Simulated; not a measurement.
# Ni6P6Tm3, r2SCAN: a self-consistent calculation at fixed positions

Program: an electronic-structure code (development build), plane waves with its own PAW datasets. The cell is a slab in vacuum. It was generated, and needn't be a real material.

## Input

Lengths are in Å, energies in eV and positions fractional. Keys for the starting density, mixing and convergence are left out.

```yaml
crystal:
  lattice:
    - [3.823578, 0.0, 0.0]
    - [1.948068, -5.25132, 0.0]
    - [0.0, 0.0, 27.01655618]
  atoms:
    - { symbol: Ni, position: [0.64795, 0.719801, 0.39970031] }
    - { symbol: Ni, position: [0.543737, 0.00281, 0.53655499] }
    - { symbol: Ni, position: [0.392632, 0.297919, 0.6698946] }
    - { symbol: Ni, position: [0.245359, 0.570791, 0.33440295] }
    - { symbol: Ni, position: [0.053919, 0.881228, 0.46519176] }
    - { symbol: Ni, position: [0.978534, 0.140355, 0.6020318] }
    - { symbol: P, position: [0.247431, 0.504102, 0.41779008] }
    - { symbol: P, position: [0.159263, 0.788782, 0.54766162] }
    - { symbol: P, position: [0.985024, 0.104897, 0.68537811] }
    - { symbol: P, position: [0.600853, 0.77296, 0.31462189] }
    - { symbol: P, position: [0.478221, 0.081055, 0.44873861] }
    - { symbol: P, position: [0.39357, 0.378081, 0.58298009] }
    - { symbol: Tm, position: [0.963102, 0.138163, 0.36749024] }
    - { symbol: Tm, position: [0.787805, 0.452588, 0.50159772] }
    - { symbol: Tm, position: [0.676658, 0.709841, 0.63523077] }
kpoints:
  mp_grid: { grid: [5, 4, 1], shift: [0.0, 0.5, 0.0] }
magnetization:
  spin_polarized: false
scf:
  occupations: { method: fermi_dirac }
  lower_state_search: standard
hamiltonian:
  pseudopotentials: { kind: paw }
  xc: r2scan
efield:
  axis: 3
  dipole_correction: true
basis:
  ecutwfc: 500
```

## Result

- Free energy: -78403.3936 eV per cell, -5226.8929 eV per atom (its zero depends on the PAW datasets)
- Energy extrapolated to zero smearing: -78402.8458 eV per cell
- Valence electrons: 207
- k-points at the start of the run: 10
- Spin: not polarised

Electrons near each atom are the smooth valence density's integral over a sphere (radii in Å: Ni 1.38, P 1.39, Tm 1.40). The spheres may overlap, only waves up to 11 Å⁻¹ are summed, and the values aren't ionic charges.

| Atom | Electrons |
|---|---|
| Ni 1 | 18.11 |
| Ni 2 | 18.09 |
| Ni 3 | 17.82 |
| Ni 4 | 17.88 |
| Ni 5 | 18.17 |
| Ni 6 | 18.04 |
| P 7 | 4.94 |
| P 8 | 5.03 |
| P 9 | 4.66 |
| P 10 | 4.62 |
| P 11 | 5.01 |
| P 12 | 4.92 |
| Tm 13 | 20.87 |
| Tm 14 | 20.99 |
| Tm 15 | 20.86 |

Long-wave Fourier components of the smooth valence density, as its integral over the cell times exp(-iG·r), in electrons:

| h k l | d, Å | Re | Im |
|---|---|---|---|
| 0 0 1 | 27.017 | -157 | 0.99 |
| 0 0 2 | 13.508 | 47.7 | -0.19 |
| 0 0 3 | 9.005 | 35.5 | -1.57 |
| 0 0 4 | 6.754 | -44.4 | 1.72 |
| 0 0 5 | 5.403 | 0.30 | 0.77 |
| 0 1 0 | 5.251 | 6.16 | 4.62 |
| 0 1 1 | 5.155 | 8.85 | -0.10 |
| 0 1 -1 | 5.155 | -28.4 | -12.3 |
| 0 1 2 | 4.894 | -5.29 | 1.54 |
| 0 1 -2 | 4.894 | 36.1 | 15.3 |
| 0 1 3 | 4.536 | -2.78 | -2.86 |
| 0 1 -3 | 4.536 | -22.9 | -10.2 |
| 0 0 6 | 4.503 | 41.5 | -3.80 |
| 0 1 4 | 4.146 | -6.50 | -2.79 |

This state isn't known to be the ground state.
